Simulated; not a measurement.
# Mn2C2O6, a composed functional: a self-consistent calculation at fixed positions

Program: an electronic-structure code (development build), plane waves with its own PAW datasets. The cell is a slab in vacuum. It was generated, and needn't be a real material.

## Input

Lengths are in Å, energies in eV and positions fractional. Keys for the starting density, mixing and convergence are left out.

```yaml
crystal:
  lattice:
    - [5.8109, 0.0, 0.0]
    - [-0.019694, 4.696188, 0.0]
    - [0.0, 0.0, 19.90753242]
  atoms:
    - { symbol: Mn, position: [0.970801, 0.938475, 0.42697406] }
    - { symbol: Mn, position: [0.472782, 0.437537, 0.42807355] }
    - { symbol: C, position: [0.536026, 0.930229, 0.52269698] }
    - { symbol: C, position: [0.047107, 0.413772, 0.52095524] }
    - { symbol: O, position: [0.573145, 0.204239, 0.52308554] }
    - { symbol: O, position: [0.44928, 0.808099, 0.57302594] }
    - { symbol: O, position: [0.648307, 0.842234, 0.47795331] }
    - { symbol: O, position: [0.051377, 0.170085, 0.52397528] }
    - { symbol: O, position: [0.105727, 0.565886, 0.4731767] }
    - { symbol: O, position: [0.95868, 0.566371, 0.5710528] }
kpoints:
  mp_grid: { grid: [3, 4, 1], shift: [0.0, 0.0, 0.0] }
magnetization:
  spin_polarized: false
scf:
  occupations: { method: fermi_dirac }
  lower_state_search: "off"
hamiltonian:
  pseudopotentials: { kind: paw }
  xc: { exchange: b88, correlation: lyp }
efield:
  axis: 3
  dipole_correction: true
  amplitude: 0.069
basis:
  ecutwfc: 420
```

## Result

- Free energy: -11715.4635 eV per cell, -1171.5463 eV per atom (its zero depends on the PAW datasets)
- Energy extrapolated to zero smearing: -11715.0810 eV per cell
- Valence electrons: 74
- k-points at the start of the run: 7
- Spin: not polarised

Electrons near each atom are the smooth valence density's integral over a sphere (radii in Å: Mn 1.40, C 1.06, O 0.95). The spheres may overlap, only waves up to 11 Å⁻¹ are summed, and the values aren't ionic charges.

| Atom | Electrons |
|---|---|
| Mn 1 | 13.88 |
| Mn 2 | 13.75 |
| C 3 | 6.47 |
| C 4 | 6.64 |
| O 5 | 5.80 |
| O 6 | 5.81 |
| O 7 | 6.08 |
| O 8 | 6.09 |
| O 9 | 5.97 |
| O 10 | 5.68 |

Long-wave Fourier components of the smooth valence density, as the integral over the cell of the density times exp(-iG·r), in electrons:

| h k l | d, Å | Re | Im |
|---|---|---|---|
| 0 0 1 | 19.907 | -68.7 | -6.62 |
| 0 0 2 | 9.954 | 54.2 | 11.3 |
| 0 0 3 | 6.636 | -34.4 | -12.9 |
| 1 0 0 | 5.811 | 1.34 | 1.37 |
| 1 0 1 | 5.578 | -1.06 | -1.71 |
| 1 0 -1 | 5.578 | -1.51 | -1.06 |
| 1 0 2 | 5.018 | 0.76 | 1.96 |
| 1 0 -2 | 5.018 | 1.50 | 0.85 |
| 0 0 4 | 4.977 | 13.9 | 11.3 |
| 0 1 0 | 4.696 | -0.69 | 3.62 |
| 0 1 1 | 4.571 | -0.29 | -3.21 |
| 0 1 -1 | 4.571 | 1.21 | -2.62 |
| 1 0 3 | 4.372 | -0.50 | -2.06 |
| 1 0 -3 | 4.372 | -1.31 | -0.81 |

This state isn't known to be the ground state. Spin polarisation was switched off, and a magnetic state may lie much lower.
